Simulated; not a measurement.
# Ba2Cd2Sb2F2, a composed functional: a self-consistent calculation at fixed positions

Program: an electronic-structure code (development build), plane waves with its own PAW datasets. The cell is disordered. It was generated, and needn't be a real material.

## Input

Lengths are in Å, energies in eV and positions fractional. Keys for the starting density, mixing and convergence are left out.

```yaml
crystal:
  lattice:
    - [5.046726, 0.768824, 0.01817]
    - [-0.277322, 7.004908, -0.103103]
    - [-0.268487, 0.018477, 5.883637]
  atoms:
    - { symbol: Ba, position: [0.517788, 0.174638, 0.600644] }
    - { symbol: Ba, position: [0.88756, 0.932176, 0.120052] }
    - { symbol: Cd, position: [0.239752, 0.308374, 0.091584] }
    - { symbol: Cd, position: [0.011712, 0.510771, 0.485409] }
    - { symbol: Sb, position: [0.486235, 0.699584, 0.521121] }
    - { symbol: Sb, position: [0.754513, 0.512559, 0.914063] }
    - { symbol: F, position: [0.621538, 0.447308, 0.277172] }
    - { symbol: F, position: [0.237445, 0.892176, 0.770901] }
kpoints:
  mp_grid: { grid: [4, 3, 3], shift: [0.0, 0.0, 0.0] }
magnetization:
  spin_polarized: false
scf:
  occupations: { method: fermi_dirac }
  lower_state_search: "off"
hamiltonian:
  pseudopotentials: { kind: paw }
  xc:
    exchange: { pbe: { weight: 1.0, kappa: 0.879, mu: 0.1591 } }
    correlation: lyp
basis:
  ecutwfc: 420
```

## Result

- Free energy: -42640.0969 eV per cell, -5330.0121 eV per atom (its zero depends on the PAW datasets)
- Energy extrapolated to zero smearing: -42640.0199 eV per cell
- Valence electrons: 104
- k-points at the start of the run: 19
- Spin: not polarised

Electrons near each atom are the smooth valence density's integral over a sphere (radii in Å: Ba 1.40, Cd 1.40, Sb 1.40, F 0.96). The spheres may overlap, only waves up to 11 Å⁻¹ are summed, and the values aren't ionic charges.

| Atom | Electrons |
|---|---|
| Ba 1 | 7.42 |
| Ba 2 | 7.37 |
| Cd 3 | 18.80 |
| Cd 4 | 18.85 |
| Sb 5 | 13.12 |
| Sb 6 | 13.19 |
| F 7 | 6.71 |
| F 8 | 6.66 |

Long-wave Fourier components of the smooth valence density, as its integral over the cell times exp(-iG·r), in electrons:

| h k l | d, Å | Re | Im |
|---|---|---|---|
| 0 1 0 | 6.968 | -32.8 | -3.92 |
| 0 0 1 | 5.885 | -5.21 | -3.58 |
| 1 0 0 | 5.069 | 0.78 | -4.48 |
| 0 1 -1 | 4.507 | 19.9 | -24.2 |
| 0 1 1 | 4.484 | -2.92 | -10.4 |
| 1 1 0 | 4.334 | -18.2 | -11.4 |
| 1 0 -1 | 3.919 | 5.86 | 2.68 |
| 1 -1 0 | 3.898 | 2.94 | -7.07 |
| 1 0 1 | 3.767 | 1.61 | -5.21 |
| 1 1 -1 | 3.554 | -10.9 | -4.23 |
| 0 2 0 | 3.484 | 11.4 | 9.53 |
| 1 1 1 | 3.429 | 11.0 | 7.25 |
| 1 -1 -1 | 3.293 | 17.6 | 5.97 |
| 1 -1 1 | 3.209 | 35.8 | -23.4 |

This state isn't known to be the ground state.
